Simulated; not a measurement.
# Ir2Li2Sn8, a composed functional: a self-consistent calculation at fixed positions

Program: an electronic-structure code (development build), plane waves with its own PAW datasets. The cell is strained, with displaced atoms. It was generated, and needn't be a real material.

## Input

Lengths are in Å, energies in eV and positions fractional. Keys for the starting density, mixing and convergence are left out.

```yaml
crystal:
  lattice:
    - [0.041538, 6.505823, 0.018373]
    - [6.478152, 0.041538, -0.171071]
    - [3.407088, 3.257867, -5.578243]
  atoms:
    - { symbol: Ir, position: [0.214016, 0.266108, 0.482658] }
    - { symbol: Ir, position: [0.690636, 0.730475, 0.513909] }
    - { symbol: Li, position: [0.960452, 0.96381, 0.022068] }
    - { symbol: Li, position: [0.54509, 0.54733, 0.945273] }
    - { symbol: Sn, position: [0.714406, 0.514394, 0.304021] }
    - { symbol: Sn, position: [0.527221, 0.006364, 0.302682] }
    - { symbol: Sn, position: [0.028973, 0.18438, 0.263641] }
    - { symbol: Sn, position: [0.237597, 0.692384, 0.286113] }
    - { symbol: Sn, position: [0.737261, 0.288852, 0.780311] }
    - { symbol: Sn, position: [0.940158, 0.732227, 0.811034] }
    - { symbol: Sn, position: [0.482634, 0.028032, 0.719519] }
    - { symbol: Sn, position: [0.323263, 0.453073, 0.713205] }
kpoints:
  mp_grid: { grid: [3, 4, 4], shift: [0.0, 0.5, 0.5] }
magnetization:
  spin_polarized: false
scf:
  occupations: { method: cold, width: 0.0225 }
  lower_state_search: "off"
hamiltonian:
  pseudopotentials: { kind: paw }
  xc:
    exchange: { pbe: { weight: 1.0, kappa: 1.018, mu: 0.1576 } }
    correlation: { pbe: { weight: 1.0, beta: 0.0607 } }
basis:
  ecutwfc: 420
```

## Result

- Free energy: -71898.9190 eV per cell, -5991.5766 eV per atom (its zero depends on the PAW datasets)
- Energy extrapolated to zero smearing: -71898.9188 eV per cell
- Valence electrons: 152
- k-points at the start of the run: 24
- Spin: not polarised

Electrons near each atom are the smooth valence density's integral over a sphere (radii in Å: Ir 1.40, Li 1.40, Sn 1.40). The spheres may overlap, only waves up to 11 Å⁻¹ are summed, and the values aren't ionic charges.

| Atom | Electrons |
|---|---|
| Ir 1 | 16.12 |
| Ir 2 | 16.55 |
| Li 3 | 3.03 |
| Li 4 | 3.27 |
| Sn 5 | 12.60 |
| Sn 6 | 12.60 |
| Sn 7 | 12.31 |
| Sn 8 | 12.48 |
| Sn 9 | 12.45 |
| Sn 10 | 12.32 |
| Sn 11 | 12.42 |
| Sn 12 | 12.67 |

Long-wave Fourier components of the smooth valence density, as its integral over the cell times exp(-iG·r), in electrons:

| h k l | d, Å | Re | Im |
|---|---|---|---|
| 0 1 1 | 5.711 | 6.57 | -2.53 |
| 1 0 0 | 5.614 | -10.6 | 4.49 |
| 1 0 1 | 5.583 | 5.14 | -1.58 |
| 0 0 1 | 5.496 | -33.4 | 0.26 |
| 0 1 0 | 5.451 | -6.36 | -3.04 |
| 1 1 1 | 4.618 | 0.11 | 5.66 |
| 1 -1 0 | 4.558 | 8.34 | 1.84 |
| 1 1 2 | 3.595 | -15.9 | -6.96 |
| 1 -1 -1 | 3.583 | -25.5 | -11.0 |
| 1 1 0 | 3.478 | -18.1 | -3.05 |
| 1 -1 1 | 3.439 | -4.50 | -9.23 |
| 0 1 2 | 3.264 | -3.72 | 2.92 |
| 2 0 1 | 3.253 | -0.49 | 16.1 |
| 0 2 1 | 3.235 | -4.34 | -1.50 |

This state isn't known to be the ground state.
